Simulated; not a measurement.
# Li2SnAgPd2Pr, PBE: a self-consistent calculation at fixed positions

Program: an electronic-structure code (development build), plane waves with its own PAW datasets. The cell is a stack of two films. It was generated, and needn't be a real material.

## Input

Lengths are in Å, energies in eV and positions fractional. Keys for the starting density, mixing and convergence are left out.

```yaml
crystal:
  lattice:
    - [4.419157, 0.016263, 0.039966]
    - [-0.016263, -4.394215, 0.034166]
    - [0.078836, -0.067393, 8.755776]
  atoms:
    - { symbol: Li, position: [0.145791, 0.332609, 0.11825] }
    - { symbol: Li, position: [0.639702, 0.825475, 0.120681] }
    - { symbol: Sn, position: [0.151816, 0.835629, 0.325707] }
    - { symbol: Ag, position: [0.657456, 0.333647, 0.315764] }
    - { symbol: Pd, position: [0.911306, 0.757641, 0.578892] }
    - { symbol: Pd, position: [0.343161, 0.216344, 0.550953] }
    - { symbol: Pr, position: [0.838372, 0.209385, 0.821768] }
kpoints:
  mp_grid: { grid: [4, 4, 2], shift: [0.0, 0.5, 0.0] }
magnetization:
  spin_polarized: false
scf:
  occupations: { method: fermi_dirac }
  lower_state_search: "off"
hamiltonian:
  pseudopotentials: { kind: paw }
  xc: pbe
basis:
  ecutwfc: 420
```

## Result

- Free energy: -34903.4418 eV per cell, -4986.2060 eV per atom (its zero depends on the PAW datasets)
- Energy extrapolated to zero smearing: -34903.1017 eV per cell
- Valence electrons: 88
- k-points at the start of the run: 16
- Spin: not polarised

Electrons near each atom are the smooth valence density's integral over a sphere (radii in Å: Li 1.40, Sn 1.40, Ag 1.40, Pd 1.40, Pr 1.40). The spheres may overlap, only waves up to 11 Å⁻¹ are summed, and the values aren't ionic charges.

| Atom | Electrons |
|---|---|
| Li 1 | 2.68 |
| Li 2 | 2.67 |
| Sn 3 | 12.30 |
| Ag 4 | 18.07 |
| Pd 5 | 17.21 |
| Pd 6 | 17.17 |
| Pr 7 | 10.33 |

Long-wave Fourier components of the smooth valence density, as its integral over the cell times exp(-iG·r), in electrons:

| h k l | d, Å | Re | Im |
|---|---|---|---|
| 0 0 1 | 8.754 | -35.4 | -7.96 |
| 1 0 0 | 4.418 | 6.24 | 6.96 |
| 0 1 0 | 4.394 | 3.40 | -12.0 |
| 0 0 2 | 4.377 | -1.92 | 0.91 |
| 1 0 1 | 3.974 | -2.24 | 15.3 |
| 0 1 1 | 3.952 | -1.82 | 4.07 |
| 1 0 -1 | 3.916 | 0.73 | -3.20 |
| 0 1 -1 | 3.903 | -2.04 | -6.49 |
| 1 0 2 | 3.138 | -6.69 | -14.5 |
| 1 -1 0 | 3.127 | 3.32 | -30.0 |
| 0 1 2 | 3.125 | 13.2 | 1.98 |
| 1 1 0 | 3.104 | 6.37 | 13.8 |
| 1 0 -2 | 3.082 | 7.38 | -7.62 |
| 0 1 -2 | 3.077 | -6.45 | 6.05 |

This state isn't known to be the ground state.
